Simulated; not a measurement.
# Mg2Na2As2, PBE: a self-consistent calculation at fixed positions

Program: an electronic-structure code (development build), plane waves with its own PAW datasets. The cell is a known structure type with other elements put in, at an estimated volume. It was generated, and needn't be a real material.

## Input

Lengths are in Å, energies in eV and positions fractional. Keys for the starting density, mixing and convergence are left out.

```yaml
crystal:
  lattice:
    - [4.367451, 0.0, 0.0]
    - [0.0, 4.367451, 0.0]
    - [0.0, 0.0, 7.44427]
  atoms:
    - { symbol: Mg, position: [0.0, 0.0, 0.0] }
    - { symbol: Mg, position: [0.5, 0.5, 0.0] }
    - { symbol: Na, position: [0.5, 0.0, 0.6456] }
    - { symbol: Na, position: [0.0, 0.5, 0.3544] }
    - { symbol: As, position: [0.5, 0.0, 0.2001] }
    - { symbol: As, position: [0.0, 0.5, 0.7999] }
kpoints:
  mp_grid: { grid: [4, 4, 3], shift: [0.0, 0.0, 0.5] }
magnetization:
  spin_polarized: false
scf:
  occupations: { method: fermi_dirac }
  lower_state_search: "off"
hamiltonian:
  pseudopotentials: { kind: paw }
  xc: pbe
basis:
  ecutwfc: 420
```

## Result

- Free energy: -16536.3776 eV per cell, -2756.0629 eV per atom (its zero depends on the PAW datasets)
- Energy extrapolated to zero smearing: -16536.3773 eV per cell
- Valence electrons: 68
- k-points at the start of the run: 12
- Spin: not polarised

Electrons near each atom are the smooth valence density's integral over a sphere (radii in Å: Mg 1.40, Na 1.40, As 1.40). The spheres may overlap, only waves up to 11 Å⁻¹ are summed, and the values aren't ionic charges.

| Atom | Electrons |
|---|---|
| Mg 1 | 9.10 |
| Mg 2 | 9.10 |
| Na 3 | 8.18 |
| Na 4 | 8.18 |
| As 5 | 14.16 |
| As 6 | 14.16 |

Long-wave Fourier components of the smooth valence density, as its integral over the cell times exp(-iG·r), in electrons:

| h k l | d, Å | Re | Im |
|---|---|---|---|
| 0 0 1 | 7.444 | 17.0 | 0.00 |
| 0 1 1 | 3.767 | 0.00 | -10.7 |
| 0 1 -1 | 3.767 | 0.00 | 10.7 |
| 1 0 1 | 3.767 | 0.00 | 10.7 |
| 1 0 -1 | 3.767 | 0.00 | -10.7 |
| 0 0 2 | 3.722 | -6.90 | 0.00 |
| 1 1 0 | 3.088 | -19.7 | 0.00 |
| 1 -1 0 | 3.088 | -19.7 | 0.00 |
| 1 1 1 | 2.853 | 15.8 | 0.00 |
| 1 1 -1 | 2.853 | 15.8 | 0.00 |
| 1 -1 1 | 2.853 | 15.8 | 0.00 |
| 1 -1 -1 | 2.853 | 15.8 | 0.00 |
| 0 1 2 | 2.833 | 0.00 | -24.0 |
| 0 1 -2 | 2.833 | 0.00 | 24.0 |

This state isn't known to be the ground state.
